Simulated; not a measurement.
# PIn2, PBE: a self-consistent calculation at fixed positions

Program: an electronic-structure code (development build), plane waves with its own PAW datasets. The cell is a known structure type with other elements put in, at an estimated volume. It was generated, and needn't be a real material.

## Input

Lengths are in Å, energies in eV and positions fractional. Keys for the starting density, mixing and convergence are left out.

```yaml
crystal:
  lattice:
    - [0.0, 3.205728, 3.205728]
    - [3.205728, 0.0, 3.205728]
    - [3.205728, 3.205728, 0.0]
  atoms:
    - { symbol: P, position: [0.0, 0.0, 0.0] }
    - { symbol: In, position: [0.25, 0.25, 0.25] }
    - { symbol: In, position: [0.75, 0.75, 0.75] }
kpoints:
  mp_grid: { grid: [5, 5, 5], shift: [0.0, 0.0, 0.0] }
magnetization:
  spin_polarized: false
scf:
  occupations: { method: fermi_dirac }
  lower_state_search: "off"
hamiltonian:
  pseudopotentials: { kind: paw }
  xc: pbe
basis:
  ecutwfc: 420
```

## Result

- Free energy: -11950.3351 eV per cell, -3983.4450 eV per atom (its zero depends on the PAW datasets)
- Energy extrapolated to zero smearing: -11950.2929 eV per cell
- Valence electrons: 31
- k-points at the start of the run: 10
- Spin: not polarised

Electrons near each atom are the smooth valence density's integral over a sphere (radii in Å: P 1.39, In 1.40). The spheres may overlap, only waves up to 11 Å⁻¹ are summed, and the values aren't ionic charges.

| Atom | Electrons |
|---|---|
| P 1 | 4.50 |
| In 2 | 11.52 |
| In 3 | 11.52 |

Long-wave Fourier components of the smooth valence density, as its integral over the cell times exp(-iG·r), in electrons:

| h k l | d, Å | Re | Im |
|---|---|---|---|
| 0 0 1 | 3.702 | 2.59 | 0.00 |
| 0 1 0 | 3.702 | 2.59 | 0.00 |
| 1 0 0 | 3.702 | 2.59 | 0.00 |
| 1 1 1 | 3.702 | 2.59 | 0.00 |
| 0 1 1 | 3.206 | -13.9 | 0.00 |
| 1 0 1 | 3.206 | -13.9 | 0.00 |
| 1 1 0 | 3.206 | -13.9 | 0.00 |
| 0 1 -1 | 2.267 | 11.9 | 0.00 |
| 1 0 -1 | 2.267 | 11.9 | 0.00 |
| 1 1 2 | 2.267 | 11.9 | 0.00 |
| 1 2 1 | 2.267 | 11.9 | 0.00 |
| 1 -1 0 | 2.267 | 11.9 | 0.00 |
| 2 1 1 | 2.267 | 11.9 | 0.00 |
| 0 1 2 | 1.933 | 0.17 | 0.00 |

This state isn't known to be the ground state.
